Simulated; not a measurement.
# O2S2La2Cu2, a composed functional: a self-consistent calculation at fixed positions

Program: an electronic-structure code (development build), plane waves with its own PAW datasets. The cell matches entry 1532334 of the Crystallography Open Database, at 1.026 times its volume per atom.

## Input

Lengths are in Å, energies in eV and positions fractional. Keys for the starting density, mixing and convergence are left out.

```yaml
crystal:
  lattice:
    - [4.03104355, 0.0, 0.0]
    - [0.0, 4.03104355, 0.0]
    - [0.0, 0.0, 8.59158743]
  atoms:
    - { symbol: O, position: [0.25, 0.75, 0.0] }
    - { symbol: O, position: [0.75, 0.25, 0.0] }
    - { symbol: S, position: [0.25, 0.25, 0.661] }
    - { symbol: S, position: [0.75, 0.75, 0.339] }
    - { symbol: La, position: [0.25, 0.25, 0.1478] }
    - { symbol: La, position: [0.75, 0.75, 0.8522] }
    - { symbol: Cu, position: [0.25, 0.75, 0.5] }
    - { symbol: Cu, position: [0.75, 0.25, 0.5] }
kpoints:
  mp_grid: { grid: [5, 5, 2], shift: [0.5, 0.5, 0.0] }
magnetization:
  spin_polarized: false
scf:
  occupations: { method: fermi_dirac }
  lower_state_search: "off"
hamiltonian:
  pseudopotentials: { kind: paw }
  xc:
    exchange: { pbe: { weight: 1.0, kappa: 0.583, mu: 0.1361 } }
    correlation: pbe
basis:
  ecutwfc: 420
```

## Result

- Free energy: -28396.8117 eV per cell, -3549.6015 eV per atom (its zero depends on the PAW datasets)
- Energy extrapolated to zero smearing: -28396.8117 eV per cell
- Valence electrons: 84
- k-points at the start of the run: 12
- Spin: not polarised

Electrons near each atom are the smooth valence density's integral over a sphere (radii in Å: O 0.95, S 1.32, La 1.40, Cu 1.40). The spheres may overlap, only waves up to 11 Å⁻¹ are summed, and the values aren't ionic charges.

| Atom | Electrons |
|---|---|
| O 1 | 5.68 |
| O 2 | 5.68 |
| S 3 | 5.36 |
| S 4 | 5.36 |
| La 5 | 8.28 |
| La 6 | 8.28 |
| Cu 7 | 18.46 |
| Cu 8 | 18.46 |

Long-wave Fourier components of the smooth valence density, as its integral over the cell times exp(-iG·r), in electrons:

| h k l | d, Å | Re | Im |
|---|---|---|---|
| 0 0 1 | 8.592 | -19.3 | 0.00 |
| 0 0 2 | 4.296 | 36.5 | 0.00 |
| 0 1 1 | 3.649 | -2.67 | 0.00 |
| 0 1 -1 | 3.649 | 2.67 | 0.00 |
| 1 0 1 | 3.649 | -2.67 | 0.00 |
| 1 0 -1 | 3.649 | 2.67 | 0.00 |
| 0 1 2 | 2.939 | -12.0 | 0.00 |
| 0 1 -2 | 2.939 | 12.0 | 0.00 |
| 1 0 2 | 2.939 | -12.0 | 0.00 |
| 1 0 -2 | 2.939 | 12.0 | 0.00 |
| 0 0 3 | 2.864 | -21.9 | 0.00 |
| 1 1 0 | 2.850 | 25.1 | 0.00 |
| 1 -1 0 | 2.850 | -25.1 | 0.00 |
| 1 1 1 | 2.705 | -21.0 | 0.00 |

This state isn't known to be the ground state.
